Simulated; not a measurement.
# FeCo, PBE with spin-orbit coupling: a self-consistent calculation at fixed positions

Program: an electronic-structure code (development build), plane waves with its own PAW datasets. The cell is a known structure type with other elements put in, at an estimated volume, with no exact symmetry. It was generated, and needn't be a real material.

## Input

Lengths are in Å, energies in eV and positions fractional. Keys for the starting density, mixing and convergence are left out.

```yaml
crystal:
  lattice:
    - [2.62662756, 0.02371115, 0.00022427]
    - [-1.25246192, 2.21889413, -0.04096161]
    - [0.02722894, -0.03915164, 4.20055216]
  atoms:
    - { symbol: Fe, position: [0.326088675, 0.679029967, 0.272172592], spin: 3.0, spin_axis: [0.0, 0.0, 1.0] }
    - { symbol: Co, position: [0.66352062, 0.350028763, 0.735347576], spin: 2.25, spin_axis: [1.0, 0.0, 0.0] }
kpoints:
  mp_grid: { grid: [8, 8, 4], shift: [0.0, 0.0, 0.5] }
magnetization:
  noncollinear: true
  spin_orbit: true
scf:
  occupations: { method: fermi_dirac }
hamiltonian:
  pseudopotentials: { kind: paw_fr }
  xc: pbe
basis:
  ecutwfc: 420
```

## Result

The moments were held by a constraint that the input above leaves out: spin_locking {"lock_directions": true}.

- Free energy: -9606.6093 eV per cell, -4803.3046 eV per atom (its zero depends on the PAW datasets)
- Energy extrapolated to zero smearing: -9606.5540 eV per cell
- Valence electrons: 33
- k-points at the start of the run: 256
- Spin: spinor wavefunctions
- Total spin moment of the cell: about (1.4, 0.0, 2.4) μB

Electrons near each atom are the smooth valence density's integral over a sphere (radii in Å: Fe 1.40, Co 1.39). The spheres may overlap, only waves up to 11 Å⁻¹ are summed, and the values aren't ionic charges. The spin moments are the program's own, under a smooth weight round each atom that overlaps its neighbours', so an atom can show some of a neighbour's spin and they needn't add up to the total.

| Atom | Electrons | Spin moment (x, y, z), μB |
|---|---|---|
| Fe 1 | 15.77 | 0.00, 0.00, 2.30 |
| Co 2 | 16.77 | 1.41, 0.00, 0.02 |

Long-wave Fourier components of the smooth valence density, as its integral over the cell times exp(-iG·r), in electrons:

| h k l | d, Å | Re | Im |
|---|---|---|---|
| 0 0 1 | 4.199 | -3.18 | 1.18 |
| 1 0 0 | 2.299 | -9.86 | 0.71 |
| 0 1 0 | 2.230 | -10.1 | -0.10 |
| 1 -1 0 | 2.227 | -9.57 | -2.23 |
| 0 0 2 | 2.100 | -18.2 | 0.59 |
| 1 0 -1 | 2.023 | 16.6 | 1.38 |
| 1 0 1 | 2.010 | -14.5 | -0.81 |
| 0 1 -1 | 1.992 | -14.0 | 1.66 |
| 1 -1 1 | 1.984 | 16.3 | 1.17 |
| 1 -1 -1 | 1.951 | -13.9 | -1.37 |
| 0 1 1 | 1.947 | 15.7 | -2.29 |
| 1 0 -2 | 1.556 | 3.85 | -0.77 |
| 0 1 -2 | 1.550 | 9.49 | 0.39 |
| 1 0 2 | 1.544 | 9.15 | -0.96 |
